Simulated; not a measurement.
# Cs2Cl6Re, a composed functional: a self-consistent calculation at fixed positions

Program: an electronic-structure code (development build), plane waves with its own PAW datasets. The cell is a crystal's, with a point defect. It was generated, and needn't be a real material.

## Input

Lengths are in Å, energies in eV and positions fractional. Keys for the starting density, mixing and convergence are left out.

```yaml
crystal:
  lattice:
    - [-0.062137, 5.027358, 5.006779]
    - [4.99927, 0.046765, 4.897877]
    - [4.934085, 4.853271, 0.11195]
  atoms:
    - { symbol: Cs, position: [0.256422, 0.218558, 0.272709] }
    - { symbol: Cs, position: [0.762512, 0.756279, 0.724679] }
    - { symbol: Cl, position: [0.764359, 0.25162, 0.237752] }
    - { symbol: Cl, position: [0.28434, 0.752191, 0.21195] }
    - { symbol: Cl, position: [0.25777, 0.743268, 0.754717] }
    - { symbol: Re, position: [0.732227, 0.251586, 0.804293] }
    - { symbol: Cl, position: [0.21043, 0.211775, 0.785629] }
    - { symbol: Cl, position: [0.836638, 0.734009, 0.240148] }
    - { symbol: Cl, position: [0.993541, 0.984305, 0.007264] }
kpoints:
  mp_grid: { grid: [3, 3, 3], shift: [0.0, 0.5, 0.5] }
magnetization:
  spin_polarized: false
scf:
  occupations: { method: fermi_dirac }
  lower_state_search: "off"
hamiltonian:
  pseudopotentials: { kind: paw }
  xc: { exchange: { rpbe: 0.62, rpw86: 0.38 }, correlation: lyp }
basis:
  ecutwfc: 420
```

## Result

- Free energy: -28808.1737 eV per cell, -3200.9082 eV per atom (its zero depends on the PAW datasets)
- Energy extrapolated to zero smearing: -28807.9976 eV per cell
- Valence electrons: 75
- k-points at the start of the run: 14
- Spin: not polarised

Electrons near each atom are the smooth valence density's integral over a sphere (radii in Å: Cs 1.40, Cl 1.28, Re 1.40). The spheres may overlap, only waves up to 11 Å⁻¹ are summed, and the values aren't ionic charges.

| Atom | Electrons |
|---|---|
| Cs 1 | 6.71 |
| Cs 2 | 6.71 |
| Cl 3 | 6.17 |
| Cl 4 | 6.24 |
| Cl 5 | 6.19 |
| Re 6 | 13.20 |
| Cl 7 | 6.25 |
| Cl 8 | 6.36 |
| Cl 9 | 6.58 |

Long-wave Fourier components of the smooth valence density, as the integral over the cell of the density times exp(-iG·r), in electrons:

| h k l | d, Å | Re | Im |
|---|---|---|---|
| 1 0 0 | 5.833 | 7.89 | 5.97 |
| 1 1 1 | 5.738 | 12.4 | 6.30 |
| 0 1 0 | 5.661 | 7.45 | -5.60 |
| 0 0 1 | 5.563 | 11.3 | 5.46 |
| 0 1 1 | 4.997 | 9.85 | -2.96 |
| 1 0 1 | 4.912 | -1.90 | 0.39 |
| 1 1 0 | 4.893 | 12.0 | -0.40 |
| 1 -1 0 | 3.549 | -2.87 | -3.14 |
| 2 1 1 | 3.547 | 0.51 | 3.01 |
| 1 2 1 | 3.498 | 8.80 | -1.50 |
| 1 0 -1 | 3.493 | 8.29 | 3.28 |
| 1 1 2 | 3.459 | -0.82 | 3.65 |
| 0 1 -1 | 3.391 | -1.24 | -3.09 |
| 1 -1 -1 | 3.036 | 0.68 | 3.53 |

This state isn't known to be the ground state.
